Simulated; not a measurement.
# ScK2Si2, r2SCAN: a self-consistent calculation at fixed positions

Program: an electronic-structure code (development build), plane waves with its own PAW datasets. The cell is a known structure type with other elements put in, at an estimated volume. It was generated, and needn't be a real material.

## Input

Lengths are in Å, energies in eV and positions fractional. Keys for the starting density, mixing and convergence are left out.

```yaml
crystal:
  lattice:
    - [0.0, 4.518647, 0.0]
    - [4.518647, 0.0, 0.0]
    - [2.259323, 2.259323, -5.769778]
  atoms:
    - { symbol: Sc, position: [0.0, 0.0, 0.0] }
    - { symbol: K, position: [0.75, 0.25, 0.5] }
    - { symbol: K, position: [0.25, 0.75, 0.5] }
    - { symbol: Si, position: [0.375, 0.375, 0.25] }
    - { symbol: Si, position: [0.625, 0.625, 0.75] }
kpoints:
  mp_grid: { grid: [4, 4, 3], shift: [0.5, 0.5, 0.0] }
magnetization:
  spin_polarized: false
scf:
  occupations: { method: fermi_dirac }
  lower_state_search: "off"
hamiltonian:
  pseudopotentials: { kind: paw }
  xc: r2scan
basis:
  ecutwfc: 500
```

## Result

- Free energy: -6496.8536 eV per cell, -1299.3707 eV per atom (its zero depends on the PAW datasets)
- Energy extrapolated to zero smearing: -6496.7818 eV per cell
- Valence electrons: 37
- k-points at the start of the run: 16
- Spin: not polarised

Electrons near each atom are the smooth valence density's integral over a sphere (radii in Å: Sc 1.40, K 1.40, Si 1.40). The spheres may overlap, only waves up to 11 Å⁻¹ are summed, and the values aren't ionic charges.

| Atom | Electrons |
|---|---|
| Sc 1 | 9.16 |
| K 2 | 8.20 |
| K 3 | 8.20 |
| Si 4 | 3.14 |
| Si 5 | 3.14 |

Long-wave Fourier components of the smooth valence density, as its integral over the cell times exp(-iG·r), in electrons:

| h k l | d, Å | Re | Im |
|---|---|---|---|
| 0 0 1 | 5.770 | -5.72 | 0.00 |
| 0 1 0 | 4.208 | 4.73 | 0.00 |
| 0 1 1 | 4.208 | 4.73 | 0.00 |
| 1 0 0 | 4.208 | 4.73 | 0.00 |
| 1 0 1 | 4.208 | 4.73 | 0.00 |
| 1 1 1 | 3.195 | -1.66 | 0.00 |
| 1 -1 0 | 3.195 | -1.67 | 0.00 |
| 0 1 2 | 2.929 | 7.65 | 0.00 |
| 0 1 -1 | 2.929 | 7.65 | 0.00 |
| 1 0 2 | 2.929 | 7.65 | 0.00 |
| 1 0 -1 | 2.929 | 7.65 | 0.00 |
| 0 0 2 | 2.885 | 13.9 | 0.00 |
| 1 1 0 | 2.795 | 15.1 | 0.00 |
| 1 1 2 | 2.795 | 15.1 | 0.00 |

This state isn't known to be the ground state.
